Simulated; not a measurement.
# AgHg2Ti, a composed functional: a self-consistent calculation at fixed positions

Program: an electronic-structure code (development build), plane waves with its own PAW datasets. The cell matches entry 1509376 of the Crystallography Open Database, at 1.011 times its volume per atom.

## Input

Lengths are in Å, energies in eV and positions fractional. Keys for the starting density, mixing and convergence are left out.

```yaml
crystal:
  lattice:
    - [4.165089, 0.0, 0.0]
    - [0.0, 4.165089, 0.0]
    - [0.0, 0.0, 4.074762]
  atoms:
    - { symbol: Ag, position: [0.0, 0.0, 0.0] }
    - { symbol: Hg, position: [0.0, 0.5, 0.5] }
    - { symbol: Hg, position: [0.5, 0.0, 0.5] }
    - { symbol: Ti, position: [0.5, 0.5, 0.0], spin: 1.0 }
kpoints:
  mp_grid: { grid: [3, 3, 3], shift: [0, 0, 0] }
magnetization:
  spin_polarized: true
scf:
  occupations: { method: methfessel_paxton, width: 0.0459 }
hamiltonian:
  pseudopotentials: { kind: paw }
  xc: { preset: r2scan0, exx: 0.173 }
basis:
  ecutwfc: 500
```

## Result

The hybrid ran on the mesh above. Its free energy and density were then corrected to a 4×4×5 mesh, by adding the change that an r2SCAN run showed between the two meshes.

- Free energy: -37758.4851 eV per cell, -9439.6213 eV per atom (its zero depends on the PAW datasets)
- Valence electrons: 71
- Spin: collinear
- Total spin moment of the cell: about 2.1 μB

Electrons near each atom are the smooth valence density's integral over a sphere (radii in Å: Ag 1.40, Hg 1.40, Ti 1.40). The spheres may overlap, only waves up to 11 Å⁻¹ are summed, and the values aren't ionic charges. The spin moments are the program's own, from other spheres that don't overlap.

| Atom | Electrons | Spin moment, μB |
|---|---|---|
| Ag 1 | 18.25 | 0.11 |
| Hg 2 | 18.81 | 0.08 |
| Hg 3 | 18.81 | 0.08 |
| Ti 4 | 10.73 | 1.72 |

Long-wave Fourier components of the smooth valence density, as its integral over the cell times exp(-iG·r), in electrons:

| h k l | d, Å | Re | Im |
|---|---|---|---|
| 0 1 0 | 4.165 | 6.21 | 0.00 |
| 1 0 0 | 4.165 | 6.21 | 0.00 |
| 0 0 1 | 4.075 | -6.62 | 0.00 |
| 1 1 0 | 2.945 | -5.03 | 0.00 |
| 1 -1 0 | 2.945 | -5.03 | 0.00 |
| 0 1 1 | 2.913 | 5.34 | 0.00 |
| 0 1 -1 | 2.913 | 5.34 | 0.00 |
| 1 0 1 | 2.913 | 5.34 | 0.00 |
| 1 0 -1 | 2.913 | 5.34 | 0.00 |
| 1 1 1 | 2.387 | 36.0 | 0.00 |
| 1 1 -1 | 2.387 | 36.0 | 0.00 |
| 1 -1 1 | 2.387 | 36.0 | 0.00 |
| 1 -1 -1 | 2.387 | 36.0 | 0.00 |
| 0 2 0 | 2.083 | 30.4 | 0.00 |

This state isn't known to be the ground state.
